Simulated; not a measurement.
# Fe2O6Sr2, PBE +U: a self-consistent calculation at fixed positions

Program: an electronic-structure code (development build), plane waves with its own PAW datasets. The cell is a known structure type with other elements put in, at an estimated volume. It was generated, and needn't be a real material.

## Input

Lengths are in Å, energies in eV and positions fractional. Keys for the starting density, mixing and convergence are left out.

```yaml
crystal:
  lattice:
    - [0.0, 3.915067, 3.915067]
    - [3.915067, 0.0, 3.915067]
    - [3.915067, 3.915067, 0.0]
  atoms:
    - { symbol: Fe, position: [0.0, 0.0, 0.0], spin: 4.0 }
    - { symbol: Fe, position: [0.5, 0.5, 0.5], spin: 4.0 }
    - { symbol: O, position: [0.75, 0.25, 0.25] }
    - { symbol: O, position: [0.25, 0.75, 0.75] }
    - { symbol: O, position: [0.25, 0.75, 0.25] }
    - { symbol: O, position: [0.75, 0.25, 0.75] }
    - { symbol: O, position: [0.25, 0.25, 0.75] }
    - { symbol: O, position: [0.75, 0.75, 0.25] }
    - { symbol: Sr, position: [0.25, 0.25, 0.25] }
    - { symbol: Sr, position: [0.75, 0.75, 0.75] }
kpoints:
  mp_grid: { grid: [4, 4, 4], shift: [0.0, 0.0, 0.0] }
magnetization:
  spin_polarized: true
scf:
  occupations: { method: fermi_dirac, width: 0.0631 }
hamiltonian:
  pseudopotentials: { kind: paw }
  xc: pbe
  hubbard:
    projectors: all-electron-ortho-atomic
    sites: [{ species: Fe, l: d, u_eff: 6.39 }]
basis:
  ecutwfc: 420
```

## Result

- Free energy: -19451.7577 eV per cell, -1945.1758 eV per atom (its zero depends on the PAW datasets)
- Energy extrapolated to zero smearing: -19451.7305 eV per cell
- Valence electrons: 88
- k-points at the start of the run: 8
- Spin: collinear
- Total spin moment of the cell: about 8.4 μB

Electrons near each atom are the smooth valence density's integral over a sphere (radii in Å: Fe 1.40, O 0.95, Sr 1.40). The spheres may overlap, only waves up to 11 Å⁻¹ are summed, and the values aren't ionic charges. The spin moments are the program's own, from other spheres that don't overlap.

| Atom | Electrons | Spin moment, μB |
|---|---|---|
| Fe 1 | 16.17 | 3.73 |
| Fe 2 | 16.17 | 3.73 |
| O 3 | 5.67 | 0.03 |
| O 4 | 5.67 | 0.03 |
| O 5 | 5.67 | 0.03 |
| O 6 | 5.67 | 0.03 |
| O 7 | 5.67 | 0.03 |
| O 8 | 5.67 | 0.03 |
| Sr 9 | 8.05 | 0.01 |
| Sr 10 | 8.05 | 0.01 |

Long-wave Fourier components of the smooth valence density, as its integral over the cell times exp(-iG·r), in electrons:

| h k l | d, Å | Re | Im |
|---|---|---|---|
| 0 1 1 | 3.915 | 23.2 | 0.00 |
| 1 0 1 | 3.915 | 23.2 | 0.00 |
| 1 1 0 | 3.915 | 23.2 | 0.00 |
| 0 1 -1 | 2.768 | 21.0 | 0.00 |
| 1 0 -1 | 2.768 | 21.0 | 0.00 |
| 1 1 2 | 2.768 | 21.0 | 0.00 |
| 1 2 1 | 2.768 | 21.0 | 0.00 |
| 1 -1 0 | 2.768 | 21.0 | 0.00 |
| 2 1 1 | 2.768 | 21.0 | 0.00 |
| 0 0 2 | 2.260 | -8.77 | 0.00 |
| 0 2 0 | 2.260 | -8.77 | 0.00 |
| 2 0 0 | 2.260 | -8.77 | 0.00 |
| 2 2 2 | 2.260 | -8.77 | 0.00 |
| 0 2 2 | 1.958 | 38.1 | 0.00 |

This state isn't known to be the ground state.
